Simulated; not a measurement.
# Cu2O4Rb2, a composed functional: a self-consistent calculation at fixed positions

Program: an electronic-structure code (development build), plane waves with its own PAW datasets. The cell matches entry 1527506 of the Crystallography Open Database, at 1.020 times its volume per atom.

## Input

Lengths are in Å, energies in eV and positions fractional. Keys for the starting density, mixing and convergence are left out.

```yaml
crystal:
  lattice:
    - [2.40594264, 6.05009006, 0.0]
    - [2.40594264, -6.05009006, 0.0]
    - [0.0, 0.0, -5.46622114]
  atoms:
    - { symbol: Cu, position: [0.0, 0.0, 0.75] }
    - { symbol: Cu, position: [0.0, 0.0, 0.25] }
    - { symbol: O, position: [0.104, 0.896, 0.0] }
    - { symbol: O, position: [0.896, 0.104, 0.5] }
    - { symbol: O, position: [0.896, 0.104, 0.0] }
    - { symbol: O, position: [0.104, 0.896, 0.5] }
    - { symbol: Rb, position: [0.308, 0.692, 0.75] }
    - { symbol: Rb, position: [0.692, 0.308, 0.25] }
kpoints:
  mp_grid: { grid: [4, 4, 4], shift: [0.5, 0.5, 0.5] }
magnetization:
  spin_polarized: true
scf:
  occupations: { method: gaussian, width: 0.1143 }
hamiltonian:
  pseudopotentials: { kind: paw }
  xc: { exchange: r2scan, correlation: pbe }
basis:
  ecutwfc: 500
```

## Result

- Free energy: -22089.5094 eV per cell, -2761.1887 eV per atom (its zero depends on the PAW datasets)
- Energy extrapolated to zero smearing: -22089.5094 eV per cell
- Valence electrons: 80
- k-points at the start of the run: 12
- Spin: collinear, with every site's spin moment under 0.01 μB

Electrons near each atom are the smooth valence density's integral over a sphere (radii in Å: Cu 1.40, O 0.95, Rb 1.40). The spheres may overlap, only waves up to 11 Å⁻¹ are summed, and the values aren't ionic charges.

| Atom | Electrons |
|---|---|
| Cu 1 | 19.66 |
| Cu 2 | 19.66 |
| O 3 | 5.65 |
| O 4 | 5.65 |
| O 5 | 5.65 |
| O 6 | 5.65 |
| Rb 7 | 7.51 |
| Rb 8 | 7.51 |

Long-wave Fourier components of the smooth valence density, as its integral over the cell times exp(-iG·r), in electrons:

| h k l | d, Å | Re | Im |
|---|---|---|---|
| 1 -1 0 | 6.050 | 30.2 | 0.00 |
| 0 1 0 | 4.471 | 45.8 | 0.00 |
| 1 0 0 | 4.471 | 45.8 | 0.00 |
| 1 -1 1 | 4.056 | -7.60 | 0.00 |
| 1 -1 -1 | 4.056 | 7.60 | 0.00 |
| 0 1 1 | 3.461 | -9.26 | 0.00 |
| 0 1 -1 | 3.461 | 9.26 | 0.00 |
| 1 0 1 | 3.461 | 9.26 | 0.00 |
| 1 0 -1 | 3.461 | -9.26 | 0.00 |
| 1 -2 0 | 3.091 | 29.8 | 0.00 |
| 2 -1 0 | 3.091 | 29.8 | 0.00 |
| 2 -2 0 | 3.025 | 13.8 | 0.00 |
| 0 0 2 | 2.733 | -17.8 | 0.00 |
| 1 -2 1 | 2.691 | -3.33 | 0.00 |

This state isn't known to be the ground state.
